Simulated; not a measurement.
# Zn2Na2Sb2, a composed functional: a self-consistent calculation at fixed positions

Program: an electronic-structure code (development build), plane waves with its own PAW datasets. The cell is strained, with displaced atoms. It was generated, and needn't be a real material.

## Input

Lengths are in Å, energies in eV and positions fractional. Keys for the starting density, mixing and convergence are left out.

```yaml
crystal:
  lattice:
    - [4.656086, 0.012564, 0.030782]
    - [0.012564, 4.451559, 0.009869]
    - [0.051927, 0.016648, 7.766062]
  atoms:
    - { symbol: Zn, position: [0.801034, 0.230819, 0.447036] }
    - { symbol: Zn, position: [0.201735, 0.662781, 0.519196] }
    - { symbol: Na, position: [0.240622, 0.210192, 0.181454] }
    - { symbol: Na, position: [0.795699, 0.719916, 0.871681] }
    - { symbol: Sb, position: [0.310737, 0.248324, 0.758915] }
    - { symbol: Sb, position: [0.783372, 0.760177, 0.293248] }
kpoints:
  mp_grid: { grid: [4, 4, 3], shift: [0.0, 0.0, 0.5] }
magnetization:
  spin_polarized: false
scf:
  occupations: { method: fermi_dirac }
  lower_state_search: "off"
hamiltonian:
  pseudopotentials: { kind: paw }
  xc: { exchange: r2scan, correlation: pbe }
basis:
  ecutwfc: 500
```

## Result

- Free energy: -22625.9503 eV per cell, -3770.9917 eV per atom (its zero depends on the PAW datasets)
- Energy extrapolated to zero smearing: -22625.9322 eV per cell
- Valence electrons: 72
- k-points at the start of the run: 26
- Spin: not polarised

Electrons near each atom are the smooth valence density's integral over a sphere (radii in Å: Zn 1.40, Na 1.40, Sb 1.40). The spheres may overlap, only waves up to 11 Å⁻¹ are summed, and the values aren't ionic charges.

| Atom | Electrons |
|---|---|
| Zn 1 | 11.22 |
| Zn 2 | 11.06 |
| Na 3 | 8.22 |
| Na 4 | 8.18 |
| Sb 5 | 13.08 |
| Sb 6 | 13.30 |

Long-wave Fourier components of the smooth valence density, as the integral over the cell of the density times exp(-iG·r), in electrons:

| h k l | d, Å | Re | Im |
|---|---|---|---|
| 0 0 1 | 7.766 | -15.4 | -3.28 |
| 1 0 0 | 4.656 | 6.92 | 0.23 |
| 0 1 0 | 4.452 | -2.68 | -1.30 |
| 1 0 1 | 4.017 | 7.98 | -6.99 |
| 1 0 -1 | 3.970 | -17.6 | 4.68 |
| 0 0 2 | 3.883 | -8.34 | 12.1 |
| 0 1 1 | 3.869 | 8.92 | -4.73 |
| 0 1 -1 | 3.855 | -2.06 | 3.56 |
| 1 1 0 | 3.226 | -16.8 | 9.41 |
| 1 -1 0 | 3.209 | 14.4 | -3.51 |
| 1 0 2 | 3.002 | -16.0 | 6.48 |
| 1 1 1 | 2.993 | -23.1 | -6.59 |
| 1 -1 1 | 2.972 | 24.2 | -8.36 |
| 1 1 -1 | 2.966 | -14.1 | -4.48 |

This state isn't known to be the ground state.
